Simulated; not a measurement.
# Ni2Au2, r2SCAN: a self-consistent calculation at fixed positions

Program: an electronic-structure code (development build), plane waves with its own PAW datasets. The cell is a known structure type with other elements put in, then strained and with its atoms displaced. It was generated, and needn't be a real material.

## Input

Lengths are in Å, energies in eV and positions fractional. Keys for the starting density, mixing and convergence are left out.

```yaml
crystal:
  lattice:
    - [3.930401, 0.021857, 0.0109]
    - [0.021857, 3.958406, 0.046371]
    - [0.00811, 0.034504, 2.963391]
  atoms:
    - { symbol: Ni, position: [0.96572, 0.472839, 0.510606] }
    - { symbol: Ni, position: [0.483123, 0.001562, 0.450462] }
    - { symbol: Au, position: [0.045175, 0.002561, 0.884935] }
    - { symbol: Au, position: [0.503939, 0.508524, 0.993237] }
kpoints:
  mp_grid: { grid: [5, 5, 6], shift: [0.0, 0.5, 0.5] }
magnetization:
  spin_polarized: false
scf:
  occupations: { method: fermi_dirac }
  lower_state_search: "off"
hamiltonian:
  pseudopotentials: { kind: paw }
  xc: r2scan
basis:
  ecutwfc: 500
```

## Result

- Free energy: -38014.0295 eV per cell, -9503.5074 eV per atom (its zero depends on the PAW datasets)
- Energy extrapolated to zero smearing: -38013.9766 eV per cell
- Valence electrons: 74
- k-points at the start of the run: 75
- Spin: not polarised

Electrons near each atom are the smooth valence density's integral over a sphere (radii in Å: Ni 1.38, Au 1.40). The spheres may overlap, only waves up to 11 Å⁻¹ are summed, and the values aren't ionic charges.

| Atom | Electrons |
|---|---|
| Ni 1 | 18.62 |
| Ni 2 | 18.65 |
| Au 3 | 18.64 |
| Au 4 | 18.51 |

Long-wave Fourier components of the smooth valence density, as its integral over the cell times exp(-iG·r), in electrons:

| h k l | d, Å | Re | Im |
|---|---|---|---|
| 0 1 0 | 3.957 | 0.23 | -2.21 |
| 1 0 0 | 3.930 | -0.84 | -1.97 |
| 0 0 1 | 2.963 | -6.25 | 4.92 |
| 1 1 0 | 2.804 | -3.91 | -10.4 |
| 1 -1 0 | 2.773 | -4.80 | -4.69 |
| 0 1 1 | 2.399 | -1.75 | 3.77 |
| 1 0 1 | 2.372 | -1.76 | 6.82 |
| 1 0 -1 | 2.360 | -3.97 | -12.8 |
| 0 1 -1 | 2.346 | -2.03 | 1.36 |
| 1 1 1 | 2.058 | 34.2 | 10.4 |
| 1 -1 -1 | 2.038 | 32.4 | -7.06 |
| 1 1 -1 | 2.016 | 30.7 | -4.57 |
| 1 -1 1 | 2.012 | 33.7 | 7.79 |
| 0 2 0 | 1.979 | 34.0 | 2.33 |

This state isn't known to be the ground state.
